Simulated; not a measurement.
# SmRu2H2, r2SCAN +U: a self-consistent calculation at fixed positions

Program: an electronic-structure code (development build), plane waves with its own PAW datasets. The cell is a known structure type with other elements put in, at an estimated volume. It was generated, and needn't be a real material.

## Input

Lengths are in Å, energies in eV and positions fractional. Keys for the starting density, mixing and convergence are left out.

```yaml
crystal:
  lattice:
    - [0.0, 3.89596, 0.0]
    - [3.89596, 0.0, 0.0]
    - [1.94798, 1.94798, -4.432586]
  atoms:
    - { symbol: Sm, position: [0.0, 0.0, 0.0] }
    - { symbol: Ru, position: [0.75, 0.25, 0.5] }
    - { symbol: Ru, position: [0.25, 0.75, 0.5] }
    - { symbol: H, position: [0.354, 0.354, 0.292] }
    - { symbol: H, position: [0.646, 0.646, 0.708] }
kpoints:
  mp_grid: { grid: [5, 5, 4], shift: [0.5, 0.5, 0.0] }
magnetization:
  spin_polarized: false
scf:
  occupations: { method: fermi_dirac }
hamiltonian:
  pseudopotentials: { kind: paw }
  xc: r2scan
  hubbard:
    projectors: all-electron-ortho-atomic
    sites: [{ species: Sm, l: f, u_eff: 7.0 }]
basis:
  ecutwfc: 500
```

## Result

- Free energy: -20063.7708 eV per cell, -4012.7542 eV per atom (its zero depends on the PAW datasets)
- Energy extrapolated to zero smearing: -20063.6824 eV per cell
- Valence electrons: 50
- k-points at the start of the run: 51 (the crystal's symmetry wasn't imposed)
- Spin: not polarised

Electrons near each atom are the smooth valence density's integral over a sphere (radii in Å: Sm 1.40, Ru 1.40, H 0.66). The spheres may overlap, only waves up to 11 Å⁻¹ are summed, and the values aren't ionic charges.

| Atom | Electrons |
|---|---|
| Sm 1 | 13.97 |
| Ru 2 | 15.16 |
| Ru 3 | 15.16 |
| H 4 | 0.57 |
| H 5 | 0.57 |

Eigenvalues of the Hubbard occupation matrices (for one spin):

- Sm 1 4f: 0.00 0.01 0.01 0.01 0.94 0.96 0.98

Long-wave Fourier components of the smooth valence density, as its integral over the cell times exp(-iG·r), in electrons:

| h k l | d, Å | Re | Im |
|---|---|---|---|
| 0 0 1 | 4.433 | -13.9 | 0.00 |
| 0 1 0 | 3.567 | 9.32 | 0.00 |
| 0 1 1 | 3.567 | 9.32 | 0.00 |
| 1 0 0 | 3.567 | 9.32 | 0.00 |
| 1 0 1 | 3.567 | 9.32 | 0.00 |
| 1 1 1 | 2.755 | -8.57 | 0.00 |
| 1 -1 0 | 2.755 | -8.57 | 0.00 |
| 0 1 2 | 2.354 | 7.54 | 0.00 |
| 0 1 -1 | 2.354 | 7.54 | 0.00 |
| 1 0 2 | 2.354 | 7.55 | 0.00 |
| 1 0 -1 | 2.354 | 7.55 | 0.00 |
| 1 1 0 | 2.340 | 21.0 | 0.00 |
| 1 1 2 | 2.340 | 21.0 | 0.00 |
| 1 -1 1 | 2.340 | 21.0 | 0.00 |

This state isn't known to be the ground state.
